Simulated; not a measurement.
# CaPb3, r2SCAN: a self-consistent calculation at fixed positions

Program: an electronic-structure code (development build), plane waves with its own PAW datasets. The cell is a known structure type with other elements put in, at an estimated volume. It was generated, and needn't be a real material.

## Input

Lengths are in Å, energies in eV and positions fractional. Keys for the starting density, mixing and convergence are left out.

```yaml
crystal:
  lattice:
    - [4.934189, 0.0, 0.0]
    - [0.0, 4.934189, 0.0]
    - [0.0, 0.0, 4.934189]
  atoms:
    - { symbol: Ca, position: [0.0, 0.0, 0.0] }
    - { symbol: Pb, position: [0.0, 0.5, 0.5] }
    - { symbol: Pb, position: [0.5, 0.0, 0.5] }
    - { symbol: Pb, position: [0.5, 0.5, 0.0] }
kpoints:
  mp_grid: { grid: [4, 4, 4], shift: [0.0, 0.0, 0.0] }
magnetization:
  spin_polarized: false
scf:
  occupations: { method: fermi_dirac }
  lower_state_search: "off"
hamiltonian:
  pseudopotentials: { kind: paw }
  xc: r2scan
basis:
  ecutwfc: 500
```

## Result

- Free energy: -37585.7407 eV per cell, -9396.4352 eV per atom (its zero depends on the PAW datasets)
- Energy extrapolated to zero smearing: -37585.7003 eV per cell
- Valence electrons: 52
- k-points at the start of the run: 10
- Spin: not polarised

Electrons near each atom are the smooth valence density's integral over a sphere (radii in Å: Ca 1.40, Pb 1.40). The spheres may overlap, only waves up to 11 Å⁻¹ are summed, and the values aren't ionic charges.

| Atom | Electrons |
|---|---|
| Ca 1 | 8.37 |
| Pb 2 | 12.02 |
| Pb 3 | 12.02 |
| Pb 4 | 12.02 |

Long-wave Fourier components of the smooth valence density, as its integral over the cell times exp(-iG·r), in electrons:

| h k l | d, Å | Re | Im |
|---|---|---|---|
| 0 0 1 | 4.934 | -3.20 | 0.00 |
| 0 1 0 | 4.934 | -3.20 | 0.00 |
| 1 0 0 | 4.934 | -3.20 | 0.00 |
| 0 1 1 | 3.489 | -2.47 | 0.00 |
| 0 1 -1 | 3.489 | -2.47 | 0.00 |
| 1 0 1 | 3.489 | -2.47 | 0.00 |
| 1 0 -1 | 3.489 | -2.47 | 0.00 |
| 1 1 0 | 3.489 | -2.47 | 0.00 |
| 1 -1 0 | 3.489 | -2.47 | 0.00 |
| 1 1 1 | 2.849 | 26.5 | 0.00 |
| 1 1 -1 | 2.849 | 26.5 | 0.00 |
| 1 -1 1 | 2.849 | 26.5 | 0.00 |
| 1 -1 -1 | 2.849 | 26.5 | 0.00 |
| 0 0 2 | 2.467 | 22.3 | 0.00 |

This state isn't known to be the ground state.
